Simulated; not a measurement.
# Te4Yb2H2, r2SCAN: a self-consistent calculation at fixed positions

Program: an electronic-structure code (development build), plane waves with its own PAW datasets. The cell is a known structure type with other elements put in, at an estimated volume. It was generated, and needn't be a real material.

## Input

Lengths are in Å, energies in eV and positions fractional. Keys for the starting density, mixing and convergence are left out.

```yaml
crystal:
  lattice:
    - [7.43325815, 0.0, 0.0]
    - [0.0, 4.53340056, 0.0]
    - [-1.78714794, 0.0, 5.10328014]
  atoms:
    - { symbol: Te, position: [0.571, 0.75, 0.755] }
    - { symbol: Te, position: [0.429, 0.25, 0.245] }
    - { symbol: Yb, position: [0.1918, 0.75, 0.331] }
    - { symbol: Yb, position: [0.8082, 0.25, 0.669] }
    - { symbol: Te, position: [0.058, 0.75, 0.771] }
    - { symbol: Te, position: [0.942, 0.25, 0.229] }
    - { symbol: H, position: [0.582, 0.75, 0.988] }
    - { symbol: H, position: [0.418, 0.25, 0.012] }
kpoints:
  mp_grid: { grid: [3, 4, 4], shift: [0.0, 0.0, 0.0] }
magnetization:
  spin_polarized: false
scf:
  occupations: { method: fermi_dirac }
  lower_state_search: standard
hamiltonian:
  pseudopotentials: { kind: paw }
  xc: r2scan
basis:
  ecutwfc: 500
```

## Result

- Free energy: -55621.0909 eV per cell, -6952.6364 eV per atom (its zero depends on the PAW datasets)
- Energy extrapolated to zero smearing: -55620.9496 eV per cell
- Valence electrons: 114
- k-points at the start of the run: 21
- Spin: not polarised

Electrons near each atom are the smooth valence density's integral over a sphere (radii in Å: Te 1.40, Yb 1.40, H 0.66). The spheres may overlap, only waves up to 11 Å⁻¹ are summed, and the values aren't ionic charges.

| Atom | Electrons |
|---|---|
| Te 1 | 14.79 |
| Te 2 | 14.79 |
| Yb 3 | 22.23 |
| Yb 4 | 22.23 |
| Te 5 | 14.37 |
| Te 6 | 14.37 |
| H 7 | 1.11 |
| H 8 | 1.11 |

Long-wave Fourier components of the smooth valence density, as its integral over the cell times exp(-iG·r), in electrons:

| h k l | d, Å | Re | Im |
|---|---|---|---|
| 1 0 0 | 7.016 | 15.1 | 0.00 |
| 0 0 1 | 5.103 | -14.0 | 0.00 |
| 1 0 -1 | 4.984 | 29.2 | 0.00 |
| 1 1 0 | 3.808 | 32.3 | 0.00 |
| 1 -1 0 | 3.808 | -32.3 | 0.00 |
| 1 0 1 | 3.600 | -36.7 | 0.00 |
| 2 0 0 | 3.508 | 3.51 | 0.00 |
| 2 0 -1 | 3.476 | 6.19 | 0.00 |
| 0 1 1 | 3.389 | -11.0 | 0.00 |
| 0 1 -1 | 3.389 | 11.0 | 0.00 |
| 1 1 -1 | 3.354 | -26.4 | 0.00 |
| 1 -1 -1 | 3.354 | 26.4 | 0.00 |
| 1 1 1 | 2.819 | -4.92 | 0.00 |
| 1 -1 1 | 2.819 | 4.92 | 0.00 |

This state isn't known to be the ground state.
